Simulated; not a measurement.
# Ni4Ti2Sn2, a composed functional: a self-consistent calculation at fixed positions

Program: an electronic-structure code (development build), plane waves with its own PAW datasets. The cell is strained, with displaced atoms. It was generated, and needn't be a real material.

## Input

Lengths are in Å, energies in eV and positions fractional. Keys for the starting density, mixing and convergence are left out.

```yaml
crystal:
  lattice:
    - [-2.930737, 0.014997, 2.885784]
    - [2.992821, 0.006481, 2.947869]
    - [-0.008515, 6.137591, 0.021478]
  atoms:
    - { symbol: Ni, position: [0.988475, 0.531181, 0.252631] }
    - { symbol: Ni, position: [0.522342, 0.958614, 0.785818] }
    - { symbol: Ni, position: [0.981204, 0.524918, 0.78015] }
    - { symbol: Ni, position: [0.504001, 0.99577, 0.223047] }
    - { symbol: Ti, position: [0.055742, 0.003448, 0.519442] }
    - { symbol: Ti, position: [0.516258, 0.458713, 0.021434] }
    - { symbol: Sn, position: [0.944795, 0.978517, 0.998611] }
    - { symbol: Sn, position: [0.519253, 0.468479, 0.497434] }
kpoints:
  mp_grid: { grid: [5, 4, 3], shift: [0.0, 0.5, 0.5] }
magnetization:
  spin_polarized: false
scf:
  occupations: { method: fermi_dirac }
  lower_state_search: "off"
hamiltonian:
  pseudopotentials: { kind: paw }
  xc: { exchange: rpw86, correlation: pbe }
basis:
  ecutwfc: 420
```

## Result

- Free energy: -40656.4691 eV per cell, -5082.0586 eV per atom (its zero depends on the PAW datasets)
- Energy extrapolated to zero smearing: -40656.3935 eV per cell
- Valence electrons: 124
- k-points at the start of the run: 30
- Spin: not polarised

Electrons near each atom are the smooth valence density's integral over a sphere (radii in Å: Ni 1.38, Ti 1.40, Sn 1.40). The spheres may overlap, only waves up to 11 Å⁻¹ are summed, and the values aren't ionic charges.

| Atom | Electrons |
|---|---|
| Ni 1 | 18.06 |
| Ni 2 | 18.20 |
| Ni 3 | 18.07 |
| Ni 4 | 18.18 |
| Ti 5 | 11.06 |
| Ti 6 | 11.41 |
| Sn 7 | 13.04 |
| Sn 8 | 12.63 |

Long-wave Fourier components of the smooth valence density, as the integral over the cell of the density times exp(-iG·r), in electrons:

| h k l | d, Å | Re | Im |
|---|---|---|---|
| 0 0 1 | 6.138 | 9.44 | -0.69 |
| 0 1 0 | 4.200 | 0.36 | 6.67 |
| 1 0 0 | 4.112 | -1.05 | 8.04 |
| 0 1 1 | 3.471 | 2.34 | 4.23 |
| 0 1 -1 | 3.461 | 8.28 | 0.61 |
| 1 0 1 | 3.428 | -2.92 | 8.62 |
| 1 0 -1 | 3.405 | 0.69 | 4.20 |
| 0 0 2 | 3.069 | -21.0 | 3.60 |
| 1 -1 0 | 2.961 | -23.1 | -7.10 |
| 1 1 0 | 2.916 | -25.0 | 3.40 |
| 1 -1 1 | 2.670 | -11.1 | 5.52 |
| 1 -1 -1 | 2.664 | -2.47 | 3.02 |
| 1 1 1 | 2.642 | -4.64 | 6.07 |
| 1 1 -1 | 2.627 | -10.5 | 5.69 |

This state isn't known to be the ground state. Spin polarisation was switched off, and a magnetic state may lie much lower.
